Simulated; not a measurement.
# YS, PBE0: a self-consistent calculation at fixed positions

Program: an electronic-structure code (development build), plane waves with its own PAW datasets. The cell is a known structure type with other elements put in, at an estimated volume. It was generated, and needn't be a real material.

## Input

Lengths are in Å, energies in eV and positions fractional. Keys for the starting density, mixing and convergence are left out.

```yaml
crystal:
  lattice:
    - [0.0, 2.86556, 2.86556]
    - [2.86556, 0.0, 2.86556]
    - [2.86556, 2.86556, 0.0]
  atoms:
    - { symbol: "Y", position: [0.0, 0.0, 0.0] }
    - { symbol: S, position: [0.5, 0.5, 0.5] }
kpoints:
  mp_grid: { grid: [3, 3, 3], shift: [0, 0, 0] }
magnetization:
  spin_polarized: false
scf:
  occupations: { method: fermi_dirac, width: 0.02 }
hamiltonian:
  pseudopotentials: { kind: paw }
  xc: pbe0
basis:
  ecutwfc: 420
```

## Result

The hybrid ran on the mesh above. Its free energy and density were then corrected to a 5×5×5 mesh, by adding the change that a PBE run showed between the two meshes.

- Free energy: -4757.6553 eV per cell, -2378.8276 eV per atom (its zero depends on the PAW datasets)
- Valence electrons: 17
- k-points at the start of the run: 4
- Spin: not polarised

Electrons near each atom are the smooth valence density's integral over a sphere (radii in Å: Y 1.40, S 1.32). The spheres may overlap, only waves up to 11 Å⁻¹ are summed, and the values aren't ionic charges.

| Atom | Electrons |
|---|---|
| Y 1 | 8.79 |
| S 2 | 5.42 |

Long-wave Fourier components of the smooth valence density, as its integral over the cell times exp(-iG·r), in electrons:

| h k l | d, Å | Re | Im |
|---|---|---|---|
| 0 0 1 | 3.309 | 2.68 | 0.00 |
| 0 1 0 | 3.309 | 2.68 | 0.00 |
| 1 0 0 | 3.309 | 2.68 | 0.00 |
| 1 1 1 | 3.309 | 2.68 | 0.00 |
| 0 1 1 | 2.866 | 7.34 | 0.00 |
| 1 0 1 | 2.866 | 7.34 | 0.00 |
| 1 1 0 | 2.866 | 7.34 | 0.00 |
| 1 2 1 | 2.026 | 3.74 | 0.00 |
| 2 1 1 | 2.026 | 3.74 | 0.00 |
| 0 1 -1 | 2.026 | 3.74 | 0.00 |
| 1 0 -1 | 2.026 | 3.74 | 0.00 |
| 1 1 2 | 2.026 | 3.74 | 0.00 |
| 1 -1 0 | 2.026 | 3.74 | 0.00 |
| 0 1 2 | 1.728 | 1.77 | 0.00 |

A later search on this cell and these settings reached a state 35 meV per atom lower, so the state above isn't the ground state.
